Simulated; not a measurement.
# V2Zr2Si2, HSE06: a self-consistent calculation at fixed positions

Program: an electronic-structure code (development build), plane waves with its own PAW datasets. The cell is strained, with displaced atoms. It was generated, and needn't be a real material.

## Input

Lengths are in Å, energies in eV and positions fractional. Keys for the starting density, mixing and convergence are left out.

```yaml
crystal:
  lattice:
    - [3.686425, -0.003222, 0.000251]
    - [-0.003222, 3.687724, 0.001726]
    - [0.000489, 0.003368, 7.191922]
  atoms:
    - { symbol: V, position: [0.996283, 0.991078, 0.994617], spin: 2.0 }
    - { symbol: V, position: [0.488236, 0.506751, 0.996631], spin: -2.0 }
    - { symbol: Zr, position: [0.524306, 0.965153, 0.648734] }
    - { symbol: Zr, position: [0.004435, 0.501069, 0.36268] }
    - { symbol: Si, position: [0.509055, 0.989271, 0.246644] }
    - { symbol: Si, position: [0.974697, 0.473907, 0.761048] }
kpoints:
  mp_grid: { grid: [5, 5, 3], shift: [0, 0, 0] }
magnetization:
  spin_polarized: true
scf:
  occupations: { method: fermi_dirac, width: 0.0467 }
hamiltonian:
  pseudopotentials: { kind: paw }
  xc: hse06
basis:
  ecutwfc: 420
```

## Result

- Free energy: -15471.5837 eV per cell, -2578.5973 eV per atom (its zero depends on the PAW datasets)
- Energy extrapolated to zero smearing: -15471.5728 eV per cell
- Valence electrons: 58
- k-points at the start of the run: 38
- Spin: collinear
- Total spin moment of the cell: about 0.0 μB

Electrons near each atom are the smooth valence density's integral over a sphere (radii in Å: V 1.40, Zr 1.40, Si 1.40). The spheres may overlap, only waves up to 11 Å⁻¹ are summed, and the values aren't ionic charges. The spin moments are the program's own, from other spheres that don't overlap.

| Atom | Electrons | Spin moment, μB |
|---|---|---|
| V 1 | 12.46 | 1.34 |
| V 2 | 12.46 | -1.35 |
| Zr 3 | 10.08 | -0.01 |
| Zr 4 | 10.02 | 0.00 |
| Si 5 | 3.76 | 0.00 |
| Si 6 | 3.91 | 0.00 |

Long-wave Fourier components of the smooth valence density, as its integral over the cell times exp(-iG·r), in electrons:

| h k l | d, Å | Re | Im |
|---|---|---|---|
| 0 0 1 | 7.192 | 11.1 | 1.12 |
| 0 1 0 | 3.688 | -0.16 | 2.44 |
| 1 0 0 | 3.686 | 0.09 | 0.84 |
| 0 0 2 | 3.596 | 12.2 | 1.45 |
| 0 1 1 | 3.283 | -0.42 | 7.39 |
| 1 0 1 | 3.281 | -1.42 | -8.13 |
| 1 0 -1 | 3.280 | 0.78 | 6.32 |
| 0 1 -1 | 3.280 | 1.18 | -7.39 |
| 1 -1 0 | 2.609 | 4.03 | 2.59 |
| 1 1 0 | 2.605 | 3.78 | 0.42 |
| 0 1 2 | 2.576 | 0.29 | -8.62 |
| 1 0 2 | 2.574 | 1.51 | 8.77 |
| 1 0 -2 | 2.574 | -0.15 | -10.2 |
| 0 1 -2 | 2.573 | -1.62 | 9.54 |

This state isn't known to be the ground state.
